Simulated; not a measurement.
# CoSe2, a composed functional: a self-consistent calculation at fixed positions

Program: an electronic-structure code (development build), plane waves with its own PAW datasets. The cell is a known structure type with other elements put in, at an estimated volume. It was generated, and needn't be a real material.

## Input

Lengths are in Å, energies in eV and positions fractional. Keys for the starting density, mixing and convergence are left out.

```yaml
crystal:
  lattice:
    - [1.750485, 3.031925, 0.0]
    - [-1.750485, 3.031925, 0.0]
    - [0.0, 0.0, 5.822264]
  atoms:
    - { symbol: Co, position: [0.0, 0.0, 0.0] }
    - { symbol: Se, position: [0.33333, 0.33334, 0.25] }
    - { symbol: Se, position: [0.66667, 0.66666, 0.75] }
kpoints:
  mp_grid: { grid: [6, 6, 3], shift: [0.0, 0.0, 0.0] }
magnetization:
  spin_polarized: false
scf:
  occupations: { method: fermi_dirac }
  lower_state_search: "off"
hamiltonian:
  pseudopotentials: { kind: paw }
  xc: { exchange: r2scan, correlation: pbesol }
basis:
  ecutwfc: 500
```

## Result

- Free energy: -16104.3925 eV per cell, -5368.1308 eV per atom (its zero depends on the PAW datasets)
- Energy extrapolated to zero smearing: -16104.3635 eV per cell
- Valence electrons: 49
- k-points at the start of the run: 17
- Spin: not polarised

Electrons near each atom are the smooth valence density's integral over a sphere (radii in Å: Co 1.39, Se 1.40). The spheres may overlap, only waves up to 11 Å⁻¹ are summed, and the values aren't ionic charges.

| Atom | Electrons |
|---|---|
| Co 1 | 16.60 |
| Se 2 | 14.90 |
| Se 3 | 14.90 |

Long-wave Fourier components of the smooth valence density, as the integral over the cell of the density times exp(-iG·r), in electrons:

| h k l | d, Å | Re | Im |
|---|---|---|---|
| 0 0 1 | 5.822 | 15.5 | 0.00 |
| 0 1 0 | 3.032 | 1.72 | 0.00 |
| 1 0 0 | 3.032 | 1.72 | 0.00 |
| 1 1 0 | 3.032 | 1.72 | 0.00 |
| 0 0 2 | 2.911 | -8.85 | 0.00 |
| 0 1 1 | 2.689 | -5.62 | 0.00 |
| 0 1 -1 | 2.689 | 29.2 | 0.00 |
| 1 0 1 | 2.689 | -5.62 | 0.00 |
| 1 0 -1 | 2.689 | 29.2 | 0.00 |
| 1 1 1 | 2.689 | 29.2 | 0.00 |
| 1 1 -1 | 2.689 | -5.62 | 0.00 |
| 0 1 2 | 2.100 | 18.1 | 0.00 |
| 0 1 -2 | 2.100 | 18.0 | 0.00 |
| 1 0 2 | 2.100 | 18.1 | 0.00 |

This state isn't known to be the ground state. Spin polarisation was switched off, and a magnetic state may lie much lower.
